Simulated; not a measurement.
# Dy2Ru4Si4, PBE: a self-consistent calculation at fixed positions

Program: an electronic-structure code (development build), plane waves with its own PAW datasets. The cell matches entry 1527149 of the Crystallography Open Database, at 0.965 times its volume per atom.

## Input

Lengths are in Å, energies in eV and positions fractional. Keys for the starting density, mixing and convergence are left out.

```yaml
crystal:
  lattice:
    - [-2.04112709, 2.04112709, 4.64453997]
    - [4.08225417, -4.08225417, 9.28907994]
    - [2.04112709, 2.04112709, -4.64453997]
  atoms:
    - { symbol: Dy, position: [0.0, 0.0, 0.0], spin: 5.0 }
    - { symbol: Dy, position: [0.0, 0.5, 0.0], spin: -5.0 }
    - { symbol: Ru, position: [0.75, 0.125, 0.5], spin: 2.0 }
    - { symbol: Ru, position: [0.75, 0.625, 0.5], spin: -2.0 }
    - { symbol: Ru, position: [0.25, 0.375, 0.5], spin: 2.0 }
    - { symbol: Ru, position: [0.25, 0.875, 0.5], spin: -2.0 }
    - { symbol: Si, position: [0.354, 0.177, 0.0] }
    - { symbol: Si, position: [0.354, 0.677, 0.0] }
    - { symbol: Si, position: [0.646, 0.323, 0.0] }
    - { symbol: Si, position: [0.646, 0.823, 0.0] }
kpoints:
  mp_grid: { grid: [5, 3, 6], shift: [0.0, 0.5, 0.5] }
magnetization:
  spin_polarized: true
scf:
  occupations: { method: gaussian, width: 0.0302 }
hamiltonian:
  pseudopotentials: { kind: paw }
  xc: pbe
basis:
  ecutwfc: 420
```

## Result

- Free energy: -47275.6809 eV per cell, -4727.5681 eV per atom (its zero depends on the PAW datasets)
- Energy extrapolated to zero smearing: -47275.6775 eV per cell
- Valence electrons: 120
- k-points at the start of the run: 45
- Spin: collinear
- Total spin moment of the cell: about 0.0 μB

Electrons near each atom are the smooth valence density's integral over a sphere (radii in Å: Dy 1.40, Ru 1.40, Si 1.40). The spheres may overlap, only waves up to 11 Å⁻¹ are summed, and the values aren't ionic charges. The spin moments are the program's own, from other spheres that don't overlap.

| Atom | Electrons | Spin moment, μB |
|---|---|---|
| Dy 1 | 17.85 | 4.73 |
| Dy 2 | 17.85 | -4.73 |
| Ru 3 | 15.85 | 0.00 |
| Ru 4 | 15.85 | 0.00 |
| Ru 5 | 15.85 | 0.00 |
| Ru 6 | 15.85 | 0.00 |
| Si 7 | 4.42 | 0.00 |
| Si 8 | 4.42 | 0.00 |
| Si 9 | 4.42 | 0.00 |
| Si 10 | 4.42 | 0.00 |

Long-wave Fourier components of the smooth valence density, as its integral over the cell times exp(-iG·r), in electrons:

| h k l | d, Å | Re | Im |
|---|---|---|---|
| 1 2 -1 | 4.644 | -22.1 | 0.00 |
| 1 0 0 | 3.737 | 24.6 | 0.00 |
| 0 2 -1 | 3.737 | 24.6 | 0.00 |
| 1 0 -1 | 3.737 | 24.6 | 0.00 |
| 0 2 0 | 3.737 | 24.6 | 0.00 |
| 1 -2 0 | 2.887 | -9.13 | 0.00 |
| 0 0 1 | 2.887 | -9.14 | 0.00 |
| 2 2 -1 | 2.467 | 23.5 | 0.00 |
| 1 4 -2 | 2.467 | 23.5 | 0.00 |
| 2 2 -2 | 2.467 | 23.5 | 0.00 |
| 1 4 -1 | 2.467 | 23.5 | 0.00 |
| 2 0 -1 | 2.452 | 51.8 | 0.00 |
| 1 2 -2 | 2.452 | 51.8 | 0.00 |
| 0 4 -1 | 2.452 | 51.8 | 0.00 |

This state isn't known to be the ground state. An open f shell has many self-consistent states, and a run often ends in a higher one.
